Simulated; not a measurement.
# F4Cl4Si4, r2SCAN: a self-consistent calculation at fixed positions

Program: an electronic-structure code (development build), plane waves with its own PAW datasets. The cell is a known structure type with other elements put in, then strained and with its atoms displaced. It was generated, and needn't be a real material.

## Input

Lengths are in Å, energies in eV and positions fractional. Keys for the starting density, mixing and convergence are left out.

```yaml
crystal:
  lattice:
    - [5.844735, -0.163557, 0.011442]
    - [-0.116541, 4.135543, -0.02804]
    - [0.018932, -0.065111, 9.904781]
  atoms:
    - { symbol: F, position: [0.384646, 0.228871, 0.525833] }
    - { symbol: F, position: [0.093942, 0.750818, 0.026734] }
    - { symbol: F, position: [0.898616, 0.224973, 0.986681] }
    - { symbol: F, position: [0.591354, 0.734142, 0.491223] }
    - { symbol: Cl, position: [0.388622, 0.241066, 0.861769] }
    - { symbol: Cl, position: [0.099907, 0.74911, 0.364957] }
    - { symbol: Cl, position: [0.90137, 0.251768, 0.633559] }
    - { symbol: Cl, position: [0.606814, 0.749789, 0.135475] }
    - { symbol: Si, position: [0.216496, 0.267381, 0.09401] }
    - { symbol: Si, position: [0.28127, 0.734976, 0.592116] }
    - { symbol: Si, position: [0.712354, 0.232851, 0.421334] }
    - { symbol: Si, position: [0.797482, 0.781593, 0.914712] }
kpoints:
  mp_grid: { grid: [3, 4, 2], shift: [0.0, 0.0, 0.0] }
magnetization:
  spin_polarized: false
scf:
  occupations: { method: fermi_dirac, width: 0.0127 }
  lower_state_search: "off"
hamiltonian:
  pseudopotentials: { kind: paw }
  xc: r2scan
basis:
  ecutwfc: 500
```

## Result

- Free energy: -10131.7945 eV per cell, -844.3162 eV per atom (its zero depends on the PAW datasets)
- Energy extrapolated to zero smearing: -10131.7945 eV per cell
- Valence electrons: 72
- k-points at the start of the run: 14
- Spin: not polarised

Electrons near each atom are the smooth valence density's integral over a sphere (radii in Å: F 0.96, Cl 1.28, Si 1.40). The spheres may overlap, only waves up to 11 Å⁻¹ are summed, and the values aren't ionic charges.

| Atom | Electrons |
|---|---|
| F 1 | 6.70 |
| F 2 | 6.70 |
| F 3 | 6.72 |
| F 4 | 6.70 |
| Cl 5 | 6.16 |
| Cl 6 | 6.17 |
| Cl 7 | 6.20 |
| Cl 8 | 6.18 |
| Si 9 | 2.57 |
| Si 10 | 2.67 |
| Si 11 | 2.63 |
| Si 12 | 2.77 |

Long-wave Fourier components of the smooth valence density, as its integral over the cell times exp(-iG·r), in electrons:

| h k l | d, Å | Re | Im |
|---|---|---|---|
| 0 0 1 | 9.904 | -0.27 | 0.29 |
| 1 0 0 | 5.838 | 0.90 | -0.80 |
| 1 0 1 | 5.036 | 11.1 | 0.09 |
| 1 0 -1 | 5.022 | 10.3 | 1.79 |
| 0 0 2 | 4.952 | 25.7 | -2.64 |
| 0 1 0 | 4.130 | 1.51 | 0.12 |
| 0 1 -1 | 3.830 | -12.2 | -0.34 |
| 0 1 1 | 3.794 | 14.3 | 0.60 |
| 1 0 2 | 3.783 | 2.89 | 0.50 |
| 1 0 -2 | 3.770 | -2.10 | 0.15 |
| 1 -1 0 | 3.465 | 1.14 | 0.34 |
| 0 0 3 | 3.301 | -0.53 | 0.33 |
| 1 1 0 | 3.286 | -0.18 | -0.19 |
| 1 -1 1 | 3.284 | -2.68 | 1.11 |

This state isn't known to be the ground state.
